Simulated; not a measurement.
# KS2Ag, a composed functional: a self-consistent calculation at fixed positions

Program: an electronic-structure code (development build), plane waves with its own PAW datasets. The cell is a known structure type with other elements put in, at an estimated volume. It was generated, and needn't be a real material.

## Input

Lengths are in Å, energies in eV and positions fractional. Keys for the starting density, mixing and convergence are left out.

```yaml
crystal:
  lattice:
    - [3.899793, 0.0, 0.0]
    - [-1.949896, 3.377325, 0.0]
    - [-1.949896, 1.125775, 7.633744]
  atoms:
    - { symbol: K, position: [0.0, 0.0, 0.0] }
    - { symbol: S, position: [0.73, 0.27, 0.19] }
    - { symbol: S, position: [0.274, 0.726, 0.822] }
    - { symbol: Ag, position: [0.155, 0.845, 0.465] }
kpoints:
  mp_grid: { grid: [5, 5, 3], shift: [0.5, 0.5, 0.0] }
magnetization:
  spin_polarized: false
scf:
  occupations: { method: fermi_dirac }
  lower_state_search: "off"
hamiltonian:
  pseudopotentials: { kind: paw }
  xc: { exchange: rpw86, correlation: pbe }
basis:
  ecutwfc: 420
```

## Result

- Free energy: -11022.6258 eV per cell, -2755.6565 eV per atom (its zero depends on the PAW datasets)
- Energy extrapolated to zero smearing: -11022.5298 eV per cell
- Valence electrons: 40
- k-points at the start of the run: 24
- Spin: not polarised

Electrons near each atom are the smooth valence density's integral over a sphere (radii in Å: K 1.40, S 1.32, Ag 1.40). The spheres may overlap, only waves up to 11 Å⁻¹ are summed, and the values aren't ionic charges.

| Atom | Electrons |
|---|---|
| K 1 | 8.21 |
| S 2 | 5.08 |
| S 3 | 5.10 |
| Ag 4 | 17.72 |

Long-wave Fourier components of the smooth valence density, as its integral over the cell times exp(-iG·r), in electrons:

| h k l | d, Å | Re | Im |
|---|---|---|---|
| 0 0 1 | 7.634 | -4.91 | -4.00 |
| 0 0 2 | 3.817 | 14.3 | 6.54 |
| 1 0 0 | 3.341 | 12.3 | -11.2 |
| 1 -1 -1 | 3.341 | 12.3 | 11.2 |
| 0 1 0 | 3.341 | 12.3 | 11.2 |
| 1 0 -1 | 3.239 | -5.12 | 12.2 |
| 1 -1 0 | 3.239 | -5.13 | -12.2 |
| 0 1 1 | 3.239 | -5.12 | -12.2 |
| 0 1 -1 | 2.909 | 0.09 | -8.22 |
| 1 0 1 | 2.909 | 0.09 | 8.22 |
| 1 -1 -2 | 2.909 | 0.10 | -8.22 |
| 0 1 2 | 2.718 | 3.72 | 11.7 |
| 1 0 -2 | 2.718 | 3.72 | -11.7 |
| 1 -1 1 | 2.718 | 3.71 | 11.7 |

This state isn't known to be the ground state.
